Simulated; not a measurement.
# Si2Cu2La2, PBE: a self-consistent calculation at fixed positions

Program: an electronic-structure code (development build), plane waves with its own PAW datasets. The cell is a known structure type with other elements put in, at an estimated volume. It was generated, and needn't be a real material.

## Input

Lengths are in Å, energies in eV and positions fractional. Keys for the starting density, mixing and convergence are left out.

```yaml
crystal:
  lattice:
    - [2.170717, 3.759786, 0.0]
    - [-2.170717, 3.759786, 0.0]
    - [0.0, 0.0, 7.400409]
  atoms:
    - { symbol: Si, position: [0.3333, 0.3334, 0.75] }
    - { symbol: Si, position: [0.6666, 0.6667, 0.25] }
    - { symbol: Cu, position: [0.3333, 0.3334, 0.25] }
    - { symbol: Cu, position: [0.6666, 0.6667, 0.75] }
    - { symbol: La, position: [0.0, 0.0, 0.0] }
    - { symbol: La, position: [0.0, 0.0, 0.5] }
kpoints:
  mp_grid: { grid: [5, 5, 3], shift: [0.0, 0.0, 0.5] }
magnetization:
  spin_polarized: false
scf:
  occupations: { method: methfessel_paxton, width: 0.065 }
  lower_state_search: "off"
hamiltonian:
  pseudopotentials: { kind: paw }
  xc: pbe
basis:
  ecutwfc: 420
```

## Result

- Free energy: -27025.4631 eV per cell, -4504.2439 eV per atom (its zero depends on the PAW datasets)
- Energy extrapolated to zero smearing: -27025.4623 eV per cell
- Valence electrons: 68
- k-points at the start of the run: 18
- Spin: not polarised

Electrons near each atom are the smooth valence density's integral over a sphere (radii in Å: Si 1.40, Cu 1.40, La 1.40). The spheres may overlap, only waves up to 11 Å⁻¹ are summed, and the values aren't ionic charges.

| Atom | Electrons |
|---|---|
| Si 1 | 3.45 |
| Si 2 | 3.45 |
| Cu 3 | 18.61 |
| Cu 4 | 18.61 |
| La 5 | 8.30 |
| La 6 | 8.30 |

Long-wave Fourier components of the smooth valence density, as its integral over the cell times exp(-iG·r), in electrons:

| h k l | d, Å | Re | Im |
|---|---|---|---|
| 0 1 0 | 3.760 | -6.68 | 0.01 |
| 1 0 0 | 3.760 | -6.68 | -0.01 |
| 1 1 0 | 3.760 | -6.67 | 0.00 |
| 0 0 2 | 3.700 | -24.2 | 0.00 |
| 0 1 1 | 3.352 | -23.8 | 0.01 |
| 0 1 -1 | 3.352 | 23.8 | -0.01 |
| 1 0 1 | 3.352 | -23.8 | -0.01 |
| 1 0 -1 | 3.352 | 23.8 | 0.01 |
| 1 1 1 | 3.352 | 23.8 | 0.00 |
| 1 1 -1 | 3.352 | -23.8 | 0.00 |
| 0 1 2 | 2.637 | 20.6 | 0.00 |
| 0 1 -2 | 2.637 | 20.6 | 0.00 |
| 1 0 2 | 2.637 | 20.6 | 0.00 |
| 1 0 -2 | 2.637 | 20.6 | 0.00 |

This state isn't known to be the ground state.
